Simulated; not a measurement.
# Cs2ZrCu2Se6, PBE: a self-consistent calculation at fixed positions

Program: an electronic-structure code (development build), plane waves with its own PAW datasets. The cell is a crystal's, with a point defect. It was generated, and needn't be a real material.

## Input

Lengths are in Å, energies in eV and positions fractional. Keys for the starting density, mixing and convergence are left out.

```yaml
crystal:
  lattice:
    - [3.886515, 0.038908, 0.011154]
    - [1.8643, -7.815521, 0.156524]
    - [-0.029192, 0.194675, -10.277352]
  atoms:
    - { symbol: Cs, position: [0.751102, 0.505869, 0.732122] }
    - { symbol: Cs, position: [0.231441, 0.498498, 0.265314] }
    - { symbol: Zr, position: [0.073362, 0.955702, 0.531602] }
    - { symbol: Cu, position: [0.417851, 0.050709, 0.739644] }
    - { symbol: Cu, position: [0.533216, 0.9255, 0.245116] }
    - { symbol: Se, position: [0.392417, 0.253806, 0.947395] }
    - { symbol: Se, position: [0.69097, 0.788324, 0.46565] }
    - { symbol: Se, position: [0.658509, 0.772181, 0.035627] }
    - { symbol: Se, position: [0.315216, 0.239138, 0.558845] }
    - { symbol: Se, position: [0.083927, 0.87311, 0.751916] }
    - { symbol: Se, position: [0.051128, 0.111167, 0.223236] }
kpoints:
  mp_grid: { grid: [5, 3, 2], shift: [0.5, 0.5, 0.0] }
magnetization:
  spin_polarized: false
scf:
  occupations: { method: fermi_dirac }
  lower_state_search: "off"
hamiltonian:
  pseudopotentials: { kind: paw }
  xc: pbe
basis:
  ecutwfc: 420
```

## Result

- Free energy: -61594.1646 eV per cell, -5599.4695 eV per atom (its zero depends on the PAW datasets)
- Energy extrapolated to zero smearing: -61594.0040 eV per cell
- Valence electrons: 164
- k-points at the start of the run: 16
- Spin: not polarised

Electrons near each atom are the smooth valence density's integral over a sphere (radii in Å: Cs 1.40, Zr 1.40, Cu 1.40, Se 1.40). The spheres may overlap, only waves up to 11 Å⁻¹ are summed, and the values aren't ionic charges.

| Atom | Electrons |
|---|---|
| Cs 1 | 6.73 |
| Cs 2 | 6.70 |
| Zr 3 | 10.37 |
| Cu 4 | 18.78 |
| Cu 5 | 18.65 |
| Se 6 | 14.67 |
| Se 7 | 15.40 |
| Se 8 | 14.73 |
| Se 9 | 15.06 |
| Se 10 | 15.35 |
| Se 11 | 14.97 |

Long-wave Fourier components of the smooth valence density, as its integral over the cell times exp(-iG·r), in electrons:

| h k l | d, Å | Re | Im |
|---|---|---|---|
| 0 0 1 | 10.271 | -10.2 | 6.27 |
| 0 1 0 | 7.830 | 57.0 | 6.08 |
| 0 1 -1 | 6.345 | -18.5 | -4.55 |
| 0 1 1 | 6.115 | 0.12 | -2.30 |
| 0 0 2 | 5.136 | -17.9 | -12.3 |
| 0 1 -2 | 4.372 | -24.0 | 10.7 |
| 0 1 2 | 4.221 | -29.5 | -7.72 |
| 0 2 0 | 3.915 | -8.56 | 15.5 |
| 1 0 0 | 3.789 | -25.5 | -15.2 |
| 1 1 0 | 3.754 | -48.5 | -8.62 |
| 0 2 -1 | 3.706 | -7.82 | -3.59 |
| 0 2 1 | 3.612 | -7.97 | -5.92 |
| 1 0 1 | 3.559 | 6.74 | 4.31 |
| 1 0 -1 | 3.552 | -27.2 | 5.63 |

This state isn't known to be the ground state.
